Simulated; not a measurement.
# Ca2Te2, a composed functional: a self-consistent calculation at fixed positions

Program: an electronic-structure code (development build), plane waves with its own PAW datasets. The cell is strained, with displaced atoms. It was generated, and needn't be a real material.

## Input

Lengths are in Å, energies in eV and positions fractional. Keys for the starting density, mixing and convergence are left out.

```yaml
crystal:
  lattice:
    - [-3.297417, 0.048965, 3.313097]
    - [3.22459, 0.057381, 3.24027]
    - [0.008416, 6.237739, 0.106347]
  atoms:
    - { symbol: Ca, position: [0.999921, 0.012928, 0.987162] }
    - { symbol: Ca, position: [0.516149, 0.505144, 0.495165] }
    - { symbol: Te, position: [0.987091, 0.006601, 0.504915] }
    - { symbol: Te, position: [0.481461, 0.490756, 0.985274] }
kpoints:
  mp_grid: { grid: [3, 3, 2], shift: [0, 0, 0] }
magnetization:
  spin_polarized: false
scf:
  occupations: { method: fermi_dirac }
hamiltonian:
  pseudopotentials: { kind: paw }
  xc:
    exchange: pbe
    correlation: pbe
    exx: { coeff: 0.332, omega: 0.108 }
basis:
  ecutwfc: 420
```

## Result

The hybrid ran on the mesh above. Its free energy and density were then corrected to a 4×4×3 mesh, by adding the change that a PBE run showed between the two meshes.

- Free energy: -17614.9845 eV per cell, -4403.7461 eV per atom (its zero depends on the PAW datasets)
- Valence electrons: 52
- k-points at the start of the run: 10
- Spin: not polarised

Electrons near each atom are the smooth valence density's integral over a sphere (radii in Å: Ca 1.40, Te 1.40). The spheres may overlap, only waves up to 11 Å⁻¹ are summed, and the values aren't ionic charges.

| Atom | Electrons |
|---|---|
| Ca 1 | 8.32 |
| Ca 2 | 8.32 |
| Te 3 | 14.26 |
| Te 4 | 14.25 |

Long-wave Fourier components of the smooth valence density, as the integral over the cell of the density times exp(-iG·r), in electrons:

| h k l | d, Å | Re | Im |
|---|---|---|---|
| 0 0 1 | 6.235 | -0.08 | 2.16 |
| 1 0 0 | 4.673 | 0.08 | 0.31 |
| 0 1 0 | 4.570 | -0.01 | -1.62 |
| 1 0 1 | 3.779 | -9.30 | -2.87 |
| 0 1 1 | 3.732 | -9.26 | -0.90 |
| 1 0 -1 | 3.702 | -9.36 | -2.91 |
| 0 1 -1 | 3.642 | -9.31 | -0.95 |
| 1 1 0 | 3.275 | 32.0 | 0.89 |
| 1 -1 0 | 3.260 | 32.0 | 1.90 |
| 0 0 2 | 3.118 | 30.6 | 2.45 |
| 1 1 1 | 2.940 | -0.30 | 2.93 |
| 1 -1 -1 | 2.893 | 0.13 | -1.17 |
| 1 -1 1 | 2.885 | -0.13 | 1.63 |
| 1 1 -1 | 2.860 | -0.01 | 0.10 |

This state isn't known to be the ground state.
